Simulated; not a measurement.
# Pb6Ho2, PBE +U: a self-consistent calculation at fixed positions

Program: an electronic-structure code (development build), plane waves with its own PAW datasets. The cell matches entry 1538903 of the Crystallography Open Database, at 1.040 times its volume per atom.

## Input

Lengths are in Å, energies in eV and positions fractional. Keys for the starting density, mixing and convergence are left out.

```yaml
crystal:
  lattice:
    - [4.86312704, 4.86312704, 0.0]
    - [0.0, 4.86312704, 4.86312704]
    - [4.86312704, 0.0, 4.86312704]
  atoms:
    - { symbol: Pb, position: [0.0, 0.5, 0.0] }
    - { symbol: Pb, position: [0.5, 0.0, 0.5] }
    - { symbol: Pb, position: [0.0, 0.0, 0.5] }
    - { symbol: Pb, position: [0.5, 0.5, 0.0] }
    - { symbol: Pb, position: [0.0, 0.5, 0.5] }
    - { symbol: Pb, position: [0.5, 0.0, 0.0] }
    - { symbol: Ho, position: [0.0, 0.0, 0.0] }
    - { symbol: Ho, position: [0.5, 0.5, 0.5] }
kpoints:
  mp_grid: { grid: [3, 3, 3], shift: [0.0, 0.0, 0.0] }
magnetization:
  spin_polarized: true
scf:
  occupations: { method: fermi_dirac }
hamiltonian:
  pseudopotentials: { kind: paw }
  xc: pbe
  hubbard:
    projectors: all-electron-ortho-atomic
    sites: [{ species: Ho, l: f, u_eff: 5.62 }]
basis:
  ecutwfc: 420
```

## Result

- Free energy: -94078.6961 eV per cell, -11759.8370 eV per atom (its zero depends on the PAW datasets)
- Energy extrapolated to zero smearing: -94078.6269 eV per cell
- Valence electrons: 126
- k-points at the start of the run: 14 (the crystal's symmetry wasn't imposed)
- Spin: collinear
- Total spin moment of the cell: about 6.3 μB

Electrons near each atom are the smooth valence density's integral over a sphere (radii in Å: Pb 1.40, Ho 1.40). The spheres may overlap, only waves up to 11 Å⁻¹ are summed, and the values aren't ionic charges. The spin moments are the program's own, from other spheres that don't overlap.

| Atom | Electrons | Spin moment, μB |
|---|---|---|
| Pb 1 | 12.04 | 0.00 |
| Pb 2 | 12.04 | 0.00 |
| Pb 3 | 12.04 | 0.00 |
| Pb 4 | 12.04 | 0.00 |
| Pb 5 | 12.04 | 0.00 |
| Pb 6 | 12.04 | 0.00 |
| Ho 7 | 18.99 | 3.10 |
| Ho 8 | 18.99 | 3.10 |

Long-wave Fourier components of the smooth valence density, as its integral over the cell times exp(-iG·r), in electrons:

| h k l | d, Å | Re | Im |
|---|---|---|---|
| 0 1 1 | 4.863 | 13.2 | 0.00 |
| 1 0 1 | 4.863 | 13.2 | 0.00 |
| 1 1 0 | 4.863 | 13.2 | 0.00 |
| 0 1 -1 | 3.439 | 12.5 | 0.00 |
| 1 0 -1 | 3.439 | 12.5 | 0.00 |
| 1 1 2 | 3.439 | 12.5 | 0.00 |
| 1 2 1 | 3.439 | 12.5 | 0.00 |
| 1 -1 0 | 3.439 | 12.5 | 0.00 |
| 2 1 1 | 3.439 | 12.5 | 0.00 |
| 0 0 2 | 2.808 | 67.7 | 0.00 |
| 0 2 0 | 2.808 | 67.7 | 0.00 |
| 2 0 0 | 2.808 | 67.7 | 0.00 |
| 2 2 2 | 2.808 | 67.7 | 0.00 |
| 0 2 2 | 2.432 | 57.9 | 0.00 |

This state isn't known to be the ground state. An open f shell has many self-consistent states, and a run often ends in a higher one.
